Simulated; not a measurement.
# Ga4Cl8H4, r2SCAN: a self-consistent calculation at fixed positions

Program: an electronic-structure code (development build), plane waves with its own PAW datasets. The cell is strained, with displaced atoms. It was generated, and needn't be a real material.

## Input

Lengths are in Å, energies in eV and positions fractional. Keys for the starting density, mixing and convergence are left out.

```yaml
crystal:
  lattice:
    - [6.349308, 0.121641, 0.048848]
    - [3.057651, -6.237243, -0.003059]
    - [0.543947, -0.0336, -9.826104]
  atoms:
    - { symbol: Ga, position: [0.355819, 0.712176, 0.447923] }
    - { symbol: Ga, position: [0.921243, 0.735361, 0.063695] }
    - { symbol: Ga, position: [0.682522, 0.235906, 0.596476] }
    - { symbol: Ga, position: [0.086398, 0.252334, 0.926358] }
    - { symbol: Cl, position: [0.969196, 0.790468, 0.410055] }
    - { symbol: Cl, position: [0.239114, 0.780364, 0.081895] }
    - { symbol: Cl, position: [0.034266, 0.211984, 0.567493] }
    - { symbol: Cl, position: [0.763384, 0.222951, 0.910719] }
    - { symbol: Cl, position: [0.437965, 0.629746, 0.642615] }
    - { symbol: Cl, position: [0.911784, 0.633544, 0.854085] }
    - { symbol: Cl, position: [0.581807, 0.351849, 0.37118] }
    - { symbol: Cl, position: [0.051359, 0.359767, 0.152715] }
    - { symbol: H, position: [0.404578, 0.896161, 0.371805] }
    - { symbol: H, position: [0.695999, 0.894687, 0.114551] }
    - { symbol: H, position: [0.605521, 0.111116, 0.626016] }
    - { symbol: H, position: [0.286806, 0.113812, 0.861941] }
kpoints:
  mp_grid: { grid: [3, 3, 2], shift: [0.0, 0.0, 0.0] }
magnetization:
  spin_polarized: false
scf:
  occupations: { method: fermi_dirac }
  lower_state_search: "off"
hamiltonian:
  pseudopotentials: { kind: paw }
  xc: r2scan
basis:
  ecutwfc: 500
```

## Result

- Free energy: -23904.2265 eV per cell, -1494.0142 eV per atom (its zero depends on the PAW datasets)
- Energy extrapolated to zero smearing: -23904.2265 eV per cell
- Valence electrons: 112
- k-points at the start of the run: 10
- Spin: not polarised

Electrons near each atom are the smooth valence density's integral over a sphere (radii in Å: Ga 1.40, Cl 1.28, H 0.66). The spheres may overlap, only waves up to 11 Å⁻¹ are summed, and the values aren't ionic charges.

| Atom | Electrons |
|---|---|
| Ga 1 | 12.42 |
| Ga 2 | 12.33 |
| Ga 3 | 12.48 |
| Ga 4 | 12.35 |
| Cl 5 | 6.21 |
| Cl 6 | 6.24 |
| Cl 7 | 6.25 |
| Cl 8 | 6.27 |
| Cl 9 | 6.38 |
| Cl 10 | 6.26 |
| Cl 11 | 6.24 |
| Cl 12 | 6.20 |
| H 13 | 0.64 |
| H 14 | 0.71 |
| H 15 | 0.95 |
| H 16 | 0.77 |

Long-wave Fourier components of the smooth valence density, as its integral over the cell times exp(-iG·r), in electrons:

| h k l | d, Å | Re | Im |
|---|---|---|---|
| 0 0 1 | 9.830 | -0.60 | 3.35 |
| 0 1 0 | 6.295 | -10.4 | -0.94 |
| 1 0 0 | 5.750 | 18.5 | 2.69 |
| 1 1 0 | 5.577 | 18.0 | -1.01 |
| 0 1 1 | 5.322 | 18.5 | 1.18 |
| 0 1 -1 | 5.280 | -18.0 | -0.63 |
| 1 0 1 | 5.051 | 23.3 | -1.57 |
| 1 1 1 | 4.949 | -24.9 | 1.26 |
| 0 0 2 | 4.915 | 33.0 | -1.23 |
| 1 0 -1 | 4.880 | 39.2 | 1.46 |
| 1 1 -1 | 4.758 | -38.5 | -2.62 |
| 0 1 2 | 3.890 | 2.91 | 3.02 |
| 0 1 -2 | 3.858 | 1.41 | 5.89 |
| 1 0 2 | 3.811 | 15.1 | -1.75 |

This state isn't known to be the ground state.
